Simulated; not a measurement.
# Ti4O6, r2SCAN: a self-consistent calculation at fixed positions

Program: an electronic-structure code (development build), plane waves with its own PAW datasets. The cell is strained, with displaced atoms. It was generated, and needn't be a real material.

## Input

Lengths are in Å, energies in eV and positions fractional. Keys for the starting density, mixing and convergence are left out.

```yaml
crystal:
  lattice:
    - [5.58680715, -0.01060122, 0.01802424]
    - [3.04781067, 4.64244012, 0.0158268]
    - [3.0676586, 1.64358226, 4.39195355]
  atoms:
    - { symbol: Ti, position: [0.09986254, 0.08576509, 0.11010218], spin: 1.0 }
    - { symbol: Ti, position: [0.39363229, 0.38279682, 0.41646908], spin: 1.0 }
    - { symbol: Ti, position: [0.90108733, 0.89543944, 0.89795025], spin: -1.0 }
    - { symbol: Ti, position: [0.6112237, 0.59079489, 0.57813105], spin: -1.0 }
    - { symbol: O, position: [0.68953488, 0.81881694, 0.25873602], spin: 0.0 }
    - { symbol: O, position: [0.26916323, 0.68588247, 0.78653752], spin: 0.0 }
    - { symbol: O, position: [0.84088102, 0.21613731, 0.68459362], spin: 0.0 }
    - { symbol: O, position: [0.29732119, 0.20021298, 0.75577415], spin: 0.0 }
    - { symbol: O, position: [0.76471297, 0.31624631, 0.18889633], spin: 0.0 }
    - { symbol: O, position: [0.19143698, 0.76324501, 0.30058752], spin: 0.0 }
kpoints:
  mp_grid: { grid: [4, 4, 4], shift: [0.0, 0.0, 0.0] }
magnetization:
  spin_polarized: true
scf:
  occupations: { method: gaussian, width: 0.0283 }
hamiltonian:
  pseudopotentials: { kind: paw }
  xc: r2scan
basis:
  ecutwfc: 500
```

## Result

- Free energy: -13421.5907 eV per cell, -1342.1591 eV per atom (its zero depends on the PAW datasets)
- Energy extrapolated to zero smearing: -13421.5907 eV per cell
- Valence electrons: 84
- k-points at the start of the run: 36
- Spin: collinear
- Total spin moment of the cell: about 0.0 μB

Electrons near each atom are the smooth valence density's integral over a sphere (radii in Å: Ti 1.40, O 0.95). The spheres may overlap, only waves up to 11 Å⁻¹ are summed, and the values aren't ionic charges. The spin moments are the program's own, from other spheres that don't overlap.

| Atom | Electrons | Spin moment, μB |
|---|---|---|
| Ti 1 | 15.53 | 0.07 |
| Ti 2 | 14.17 | -0.08 |
| Ti 3 | 14.79 | -0.08 |
| Ti 4 | 14.81 | 0.07 |
| O 5 | 6.31 | 0.00 |
| O 6 | 6.19 | 0.00 |
| O 7 | 6.30 | 0.00 |
| O 8 | 6.33 | 0.00 |
| O 9 | 6.16 | 0.00 |
| O 10 | 6.36 | 0.00 |

Long-wave Fourier components of the smooth valence density, as its integral over the cell times exp(-iG·r), in electrons:

| h k l | d, Å | Re | Im |
|---|---|---|---|
| 1 1 1 | 4.665 | -1.79 | 0.23 |
| 0 0 1 | 4.380 | -2.26 | -0.55 |
| 1 0 0 | 4.369 | 1.79 | -0.44 |
| 0 1 0 | 4.348 | 1.84 | -0.39 |
| 1 0 1 | 3.856 | 20.6 | 0.08 |
| 0 1 1 | 3.838 | 20.2 | 0.12 |
| 1 1 0 | 3.829 | 18.9 | -0.69 |
| 1 1 2 | 2.796 | -28.8 | -2.83 |
| 2 1 1 | 2.787 | -29.8 | -1.43 |
| 1 2 1 | 2.769 | -28.4 | -0.83 |
| 1 0 -1 | 2.656 | 16.5 | -0.17 |
| 0 1 -1 | 2.652 | 16.8 | 1.40 |
| 1 -1 0 | 2.650 | 18.7 | 0.42 |
| 2 1 2 | 2.401 | -1.00 | 1.07 |

This state isn't known to be the ground state.
